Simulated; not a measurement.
# Se8As8Nd8, a composed functional: a self-consistent calculation at fixed positions

Program: an electronic-structure code (development build), plane waves with its own PAW datasets. The cell is strained, with displaced atoms. It was generated, and needn't be a real material.

## Input

Lengths are in Å, energies in eV and positions fractional. Keys for the starting density, mixing and convergence are left out.

```yaml
crystal:
  lattice:
    - [8.00647, 0.047458, 0.211388]
    - [0.023732, 4.063303, 0.028247]
    - [4.465341, 0.147213, 17.659063]
  atoms:
    - { symbol: Se, position: [0.017147, 0.788275, 0.182481] }
    - { symbol: Se, position: [0.530918, 0.747937, 0.186259] }
    - { symbol: Se, position: [0.287571, 0.817511, 0.686227] }
    - { symbol: Se, position: [0.780505, 0.720061, 0.695061] }
    - { symbol: Se, position: [0.48169, 0.244524, 0.800465] }
    - { symbol: Se, position: [0.953939, 0.282925, 0.823935] }
    - { symbol: Se, position: [0.239972, 0.239503, 0.314675] }
    - { symbol: Se, position: [0.73402, 0.267455, 0.316466] }
    - { symbol: As, position: [0.122073, 0.234565, 0.995478] }
    - { symbol: As, position: [0.618362, 0.190147, 0.999368] }
    - { symbol: As, position: [0.38975, 0.244204, 0.503277] }
    - { symbol: As, position: [0.887365, 0.317757, 0.503574] }
    - { symbol: As, position: [0.37751, 0.753577, 0.00211] }
    - { symbol: As, position: [0.864814, 0.729496, 0.998834] }
    - { symbol: As, position: [0.130766, 0.800684, 0.50819] }
    - { symbol: As, position: [0.610941, 0.746598, 0.488678] }
    - { symbol: Nd, position: [0.422297, 0.68464, 0.360816] }
    - { symbol: Nd, position: [0.912508, 0.700257, 0.365315] }
    - { symbol: Nd, position: [0.190064, 0.786915, 0.859277] }
    - { symbol: Nd, position: [0.677078, 0.793421, 0.863482] }
    - { symbol: Nd, position: [0.058839, 0.232377, 0.635795] }
    - { symbol: Nd, position: [0.553673, 0.244029, 0.63389] }
    - { symbol: Nd, position: [0.311103, 0.218771, 0.135868] }
    - { symbol: Nd, position: [0.808033, 0.229959, 0.141144] }
kpoints:
  mp_grid: { grid: [3, 5, 1], shift: [0.5, 0.0, 0.5] }
magnetization:
  spin_polarized: false
scf:
  occupations: { method: gaussian, width: 0.0405 }
  lower_state_search: "off"
hamiltonian:
  pseudopotentials: { kind: paw }
  xc:
    exchange: { pbe: { weight: 1.0, kappa: 1.26, mu: 0.1305 } }
    correlation: pbe
basis:
  ecutwfc: 420
```

## Result

- Free energy: -139782.6599 eV per cell, -5824.2775 eV per atom (its zero depends on the PAW datasets)
- Energy extrapolated to zero smearing: -139782.5122 eV per cell
- Valence electrons: 360
- k-points at the start of the run: 8
- Spin: not polarised

Electrons near each atom are the smooth valence density's integral over a sphere (radii in Å: Se 1.40, As 1.40, Nd 1.40). The spheres may overlap, only waves up to 11 Å⁻¹ are summed, and the values aren't ionic charges.

| Atom | Electrons |
|---|---|
| Se 1 | 15.08 |
| Se 2 | 15.06 |
| Se 3 | 15.11 |
| Se 4 | 15.02 |
| Se 5 | 15.06 |
| Se 6 | 15.03 |
| Se 7 | 15.09 |
| Se 8 | 15.13 |
| As 9 | 13.86 |
| As 10 | 13.98 |
| As 11 | 13.99 |
| As 12 | 13.91 |
| As 13 | 13.95 |
| As 14 | 13.87 |
| As 15 | 13.94 |
| As 16 | 14.01 |
| Nd 17 | 11.57 |
| Nd 18 | 11.60 |
| Nd 19 | 11.49 |
| Nd 20 | 11.55 |
| Nd 21 | 11.53 |
| Nd 22 | 11.54 |
| Nd 23 | 11.51 |
| Nd 24 | 11.55 |

Long-wave Fourier components of the smooth valence density, as its integral over the cell times exp(-iG·r), in electrons:

| h k l | d, Å | Re | Im |
|---|---|---|---|
| 0 0 1 | 17.534 | -0.13 | 1.18 |
| 0 0 2 | 8.767 | 13.0 | 0.56 |
| 1 0 1 | 7.888 | 3.52 | 3.73 |
| 1 0 0 | 7.710 | -5.52 | 3.35 |
| 1 0 2 | 6.769 | -3.64 | -3.40 |
| 1 0 -1 | 6.445 | 1.27 | 3.10 |
| 0 0 3 | 5.845 | -0.80 | -1.83 |
| 1 0 3 | 5.416 | 0.89 | 5.34 |
| 1 0 -2 | 5.141 | 7.33 | -3.10 |
| 0 0 4 | 4.383 | 22.8 | -0.01 |
| 1 0 4 | 4.350 | -13.7 | -0.74 |
| 1 0 -3 | 4.149 | -7.59 | -10.3 |
| 0 1 0 | 4.063 | 8.61 | -1.53 |
| 2 0 1 | 3.999 | 10.8 | 0.43 |

This state isn't known to be the ground state.
